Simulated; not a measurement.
# Pd3Tl3Ce3, PBE +U: a self-consistent calculation at fixed positions

Program: an electronic-structure code (development build), plane waves with its own PAW datasets. The cell is strained, with displaced atoms. It was generated, and needn't be a real material.

## Input

Lengths are in Å, energies in eV and positions fractional. Keys for the starting density, mixing and convergence are left out.

```yaml
crystal:
  lattice:
    - [7.834715, 0.004241, -0.02271]
    - [-3.913685, 6.764643, -0.068771]
    - [-0.011479, -0.046768, 3.904475]
  atoms:
    - { symbol: Pd, position: [0.990378, 0.997588, 0.50588], spin: 1.0 }
    - { symbol: Tl, position: [0.244166, 0.997346, 0.994925] }
    - { symbol: Tl, position: [0.751156, 0.750879, 0.013966] }
    - { symbol: Tl, position: [0.004767, 0.241427, 0.994571] }
    - { symbol: Pd, position: [0.342994, 0.669189, 0.002191], spin: 1.0 }
    - { symbol: Pd, position: [0.661897, 0.332771, 0.002608], spin: 1.0 }
    - { symbol: Ce, position: [0.583901, 0.003513, 0.509253], spin: 1.0 }
    - { symbol: Ce, position: [0.417456, 0.428041, 0.474827], spin: 1.0 }
    - { symbol: Ce, position: [0.008207, 0.590245, 0.524093], spin: 1.0 }
kpoints:
  mp_grid: { grid: [3, 3, 5], shift: [0.0, 0.0, 0.5] }
magnetization:
  spin_polarized: true
scf:
  occupations: { method: fermi_dirac }
hamiltonian:
  pseudopotentials: { kind: paw }
  xc: pbe
  hubbard:
    projectors: all-electron-ortho-atomic
    sites: [{ species: Ce, l: f, u_eff: 6.15 }]
basis:
  ecutwfc: 420
```

## Result

- Free energy: -74980.6482 eV per cell, -8331.1831 eV per atom (its zero depends on the PAW datasets)
- Energy extrapolated to zero smearing: -74980.5634 eV per cell
- Valence electrons: 129
- k-points at the start of the run: 23
- Spin: collinear
- Total spin moment of the cell: about 3.2 μB

Electrons near each atom are the smooth valence density's integral over a sphere (radii in Å: Pd 1.40, Tl 1.40, Ce 1.40). The spheres may overlap, only waves up to 11 Å⁻¹ are summed, and the values aren't ionic charges. The spin moments are the program's own, from other spheres that don't overlap.

| Atom | Electrons | Spin moment, μB |
|---|---|---|
| Pd 1 | 17.47 | 0.00 |
| Tl 2 | 11.46 | 0.00 |
| Tl 3 | 11.49 | 0.00 |
| Tl 4 | 11.48 | 0.00 |
| Pd 5 | 17.38 | -0.01 |
| Pd 6 | 17.32 | -0.01 |
| Ce 7 | 9.34 | 1.00 |
| Ce 8 | 9.36 | 0.99 |
| Ce 9 | 9.32 | 1.00 |

Long-wave Fourier components of the smooth valence density, as its integral over the cell times exp(-iG·r), in electrons:

| h k l | d, Å | Re | Im |
|---|---|---|---|
| 1 0 0 | 6.783 | 3.37 | 0.51 |
| 1 -1 0 | 6.777 | 6.25 | 1.38 |
| 0 1 0 | 6.765 | 5.04 | 1.30 |
| 2 -1 0 | 3.917 | 25.7 | 5.61 |
| 1 1 0 | 3.910 | 26.1 | -4.34 |
| 1 -2 0 | 3.907 | 24.0 | -4.74 |
| 0 0 1 | 3.904 | 20.6 | 0.24 |
| 0 1 -1 | 3.417 | -13.2 | -1.78 |
| 1 0 -1 | 3.408 | -14.8 | -2.88 |
| 1 -1 1 | 3.393 | -11.8 | -2.73 |
| 2 0 0 | 3.392 | 5.13 | 0.33 |
| 2 -2 0 | 3.389 | 1.88 | 3.17 |
| 0 2 0 | 3.383 | 2.98 | -0.83 |
| 1 -1 -1 | 3.373 | -12.3 | 1.01 |

This state isn't known to be the ground state. An open f shell has many self-consistent states, and a run often ends in a higher one.
